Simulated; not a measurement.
# Ag2S4Fe2, r2SCAN: a self-consistent calculation at fixed positions

Program: an electronic-structure code (development build), plane waves with its own PAW datasets. The cell is strained, with displaced atoms. It was generated, and needn't be a real material.

## Input

Lengths are in Å, energies in eV and positions fractional. Keys for the starting density, mixing and convergence are left out.

```yaml
crystal:
  lattice:
    - [-0.005822, 5.771337, 0.037251]
    - [5.809967, -0.005822, 0.023392]
    - [2.880788, 2.848863, -5.236264]
  atoms:
    - { symbol: Ag, position: [0.999385, 0.995957, 0.98956] }
    - { symbol: Ag, position: [0.741435, 0.259891, 0.487438] }
    - { symbol: S, position: [0.384249, 0.421758, 0.739585] }
    - { symbol: S, position: [0.588504, 0.134931, 0.25202] }
    - { symbol: S, position: [0.873708, 0.83203, 0.750756] }
    - { symbol: S, position: [0.158585, 0.614794, 0.254288] }
    - { symbol: Fe, position: [0.499402, 0.49536, 0.992272] }
    - { symbol: Fe, position: [0.240848, 0.747707, 0.507719] }
kpoints:
  mp_grid: { grid: [4, 4, 4], shift: [0.0, 0.5, 0.0] }
magnetization:
  spin_polarized: true
scf:
  occupations: { method: cold, width: 0.0104 }
hamiltonian:
  pseudopotentials: { kind: paw }
  xc: r2scan
basis:
  ecutwfc: 500
```

## Result

- Free energy: -27806.1855 eV per cell, -3475.7732 eV per atom (its zero depends on the PAW datasets)
- Energy extrapolated to zero smearing: -27806.1855 eV per cell
- Valence electrons: 94
- k-points at the start of the run: 32
- Spin: collinear
- Total spin moment of the cell: about 0.0 μB

Electrons near each atom are the smooth valence density's integral over a sphere (radii in Å: Ag 1.40, S 1.32, Fe 1.40). The spheres may overlap, only waves up to 11 Å⁻¹ are summed, and the values aren't ionic charges. The spin moments are the program's own, from other spheres that don't overlap.

| Atom | Electrons | Spin moment, μB |
|---|---|---|
| Ag 1 | 17.97 | 0.00 |
| Ag 2 | 18.04 | 0.00 |
| S 3 | 5.45 | -0.01 |
| S 4 | 5.41 | -0.01 |
| S 5 | 5.43 | 0.01 |
| S 6 | 5.38 | 0.01 |
| Fe 7 | 15.43 | -3.48 |
| Fe 8 | 15.36 | 3.51 |

Long-wave Fourier components of the smooth valence density, as its integral over the cell times exp(-iG·r), in electrons:

| h k l | d, Å | Re | Im |
|---|---|---|---|
| 0 0 1 | 5.266 | -0.44 | 1.11 |
| 0 1 0 | 5.105 | -0.97 | -0.97 |
| 1 0 0 | 5.089 | 0.75 | 1.23 |
| 0 1 1 | 5.070 | -0.25 | 1.60 |
| 1 0 1 | 5.034 | 3.00 | -0.39 |
| 1 -1 0 | 4.099 | 0.19 | -3.12 |
| 1 1 1 | 4.090 | 0.15 | 1.08 |
| 1 1 0 | 3.254 | 50.2 | 13.1 |
| 1 -1 -1 | 3.240 | 49.7 | -12.0 |
| 1 -1 1 | 3.229 | 49.6 | 14.7 |
| 1 1 2 | 3.207 | 49.2 | -6.11 |
| 1 0 -1 | 3.017 | 0.99 | -2.32 |
| 0 1 -1 | 3.016 | 5.45 | 1.90 |
| 0 1 2 | 2.994 | 4.54 | -1.44 |

This state isn't known to be the ground state.
